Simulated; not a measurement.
# As2Na6, HSE06: a self-consistent calculation at fixed positions

Program: an electronic-structure code (development build), plane waves with its own PAW datasets. The cell is strained, with displaced atoms. It was generated, and needn't be a real material.

## Input

Lengths are in Å, energies in eV and positions fractional. Keys for the starting density, mixing and convergence are left out.

```yaml
crystal:
  lattice:
    - [5.139911, 0.007662, 0.002032]
    - [-2.56332, 4.413257, 0.018143]
    - [0.003587, 0.039054, 9.042155]
  atoms:
    - { symbol: As, position: [0.324454, 0.628199, 0.276854] }
    - { symbol: As, position: [0.643383, 0.307166, 0.753616] }
    - { symbol: Na, position: [0.999249, 0.018907, 0.237109] }
    - { symbol: Na, position: [0.012455, 0.991642, 0.746433] }
    - { symbol: Na, position: [0.326935, 0.671199, 0.596469] }
    - { symbol: Na, position: [0.705869, 0.337634, 0.073228] }
    - { symbol: Na, position: [0.34979, 0.650954, 0.910664] }
    - { symbol: Na, position: [0.69023, 0.371779, 0.416863] }
kpoints:
  mp_grid: { grid: [3, 3, 1], shift: [0, 0, 0] }
magnetization:
  spin_polarized: false
scf:
  occupations: { method: fermi_dirac }
hamiltonian:
  pseudopotentials: { kind: paw }
  xc: hse06
basis:
  ecutwfc: 420
```

## Result

The hybrid ran on the mesh above. Its free energy and density were then corrected to a 4×4×2 mesh, by adding the change that a PBE run showed between the two meshes.

- Free energy: -18637.3094 eV per cell, -2329.6637 eV per atom (its zero depends on the PAW datasets)
- Valence electrons: 84
- k-points at the start of the run: 5
- Spin: not polarised

Electrons near each atom are the smooth valence density's integral over a sphere (radii in Å: As 1.40, Na 1.40). The spheres may overlap, only waves up to 11 Å⁻¹ are summed, and the values aren't ionic charges.

| Atom | Electrons |
|---|---|
| As 1 | 13.95 |
| As 2 | 13.98 |
| Na 3 | 8.33 |
| Na 4 | 8.31 |
| Na 5 | 8.27 |
| Na 6 | 8.25 |
| Na 7 | 8.25 |
| Na 8 | 8.26 |

Long-wave Fourier components of the smooth valence density, as the integral over the cell of the density times exp(-iG·r), in electrons:

| h k l | d, Å | Re | Im |
|---|---|---|---|
| 0 0 1 | 9.042 | -1.16 | 1.53 |
| 0 0 2 | 4.521 | -25.4 | 3.49 |
| 1 0 0 | 4.448 | -11.2 | -0.45 |
| 1 -1 0 | 4.437 | -10.5 | 2.03 |
| 0 1 0 | 4.417 | -15.3 | -2.33 |
| 1 0 1 | 3.999 | -5.07 | -1.39 |
| 1 -1 -1 | 3.989 | -9.76 | 1.88 |
| 1 0 -1 | 3.984 | 6.72 | 6.84 |
| 0 1 1 | 3.982 | 8.06 | 0.96 |
| 1 -1 1 | 3.977 | 10.8 | -2.29 |
| 0 1 -1 | 3.955 | -4.20 | -7.01 |
| 1 0 2 | 3.179 | -6.14 | -0.82 |
| 0 1 2 | 3.173 | -12.3 | -4.12 |
| 1 -1 -2 | 3.172 | -9.41 | -1.71 |

This state isn't known to be the ground state.
